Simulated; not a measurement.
# F6CuSn, r2SCANh: a self-consistent calculation at fixed positions

Program: an electronic-structure code (development build), plane waves with its own PAW datasets. The cell is strained, with displaced atoms. It was generated, and needn't be a real material.

## Input

Lengths are in Å, energies in eV and positions fractional. Keys for the starting density, mixing and convergence are left out.

```yaml
crystal:
  lattice:
    - [2.488258, 4.400461, 0.016189]
    - [-2.521601, 4.419712, 0.011102]
    - [-2.505919, 1.4938, 4.498037]
  atoms:
    - { symbol: F, position: [0.422446, 0.565391, 0.239123] }
    - { symbol: F, position: [0.03583, 0.142501, 0.271176] }
    - { symbol: F, position: [0.777902, 0.786188, 0.251262] }
    - { symbol: F, position: [0.574847, 0.439536, 0.753919] }
    - { symbol: F, position: [0.004743, 0.807738, 0.745661] }
    - { symbol: F, position: [0.192519, 0.241538, 0.750771] }
    - { symbol: Cu, position: [0.491842, 0.012579, 0.481829] }
    - { symbol: Sn, position: [0.970828, 0.015749, 0.973813] }
kpoints:
  mp_grid: { grid: [3, 3, 2], shift: [0, 0, 0] }
magnetization:
  spin_polarized: false
scf:
  occupations: { method: fermi_dirac }
hamiltonian:
  pseudopotentials: { kind: paw }
  xc: r2scanh
basis:
  ecutwfc: 500
```

## Result

The hybrid ran on the mesh above. Its free energy and density were then corrected to a 4×5×4 mesh, by adding the change that an r2SCAN run showed between the two meshes.

- Free energy: -17524.6855 eV per cell, -2190.5857 eV per atom (its zero depends on the PAW datasets)
- Valence electrons: 75
- k-points at the start of the run: 10
- Spin: not polarised

Electrons near each atom are the smooth valence density's integral over a sphere (radii in Å: F 0.96, Cu 1.40, Sn 1.40). The spheres may overlap, only waves up to 11 Å⁻¹ are summed, and the values aren't ionic charges.

| Atom | Electrons |
|---|---|
| F 1 | 6.72 |
| F 2 | 6.71 |
| F 3 | 6.73 |
| F 4 | 6.82 |
| F 5 | 6.75 |
| F 6 | 6.72 |
| Cu 7 | 17.73 |
| Sn 8 | 13.05 |

Long-wave Fourier components of the smooth valence density, as its integral over the cell times exp(-iG·r), in electrons:

| h k l | d, Å | Re | Im |
|---|---|---|---|
| 0 0 1 | 4.496 | -6.54 | -0.16 |
| 1 1 0 | 4.184 | -0.03 | 1.25 |
| 0 1 1 | 4.159 | -0.85 | -2.20 |
| 1 0 0 | 4.139 | -1.79 | -0.44 |
| 1 1 1 | 3.701 | 19.4 | 3.87 |
| 0 1 0 | 3.666 | 20.9 | -1.18 |
| 1 0 -1 | 3.643 | 18.3 | -2.06 |
| 0 1 2 | 2.671 | 25.3 | 3.97 |
| 1 1 -1 | 2.671 | 25.3 | -1.85 |
| 1 0 1 | 2.670 | 23.1 | 5.77 |
| 1 2 1 | 2.544 | 6.98 | 0.88 |
| 2 1 0 | 2.527 | 8.58 | 1.23 |
| 1 -1 -1 | 2.505 | 5.81 | 3.12 |
| 1 1 2 | 2.308 | -9.65 | -0.14 |

This state isn't known to be the ground state.
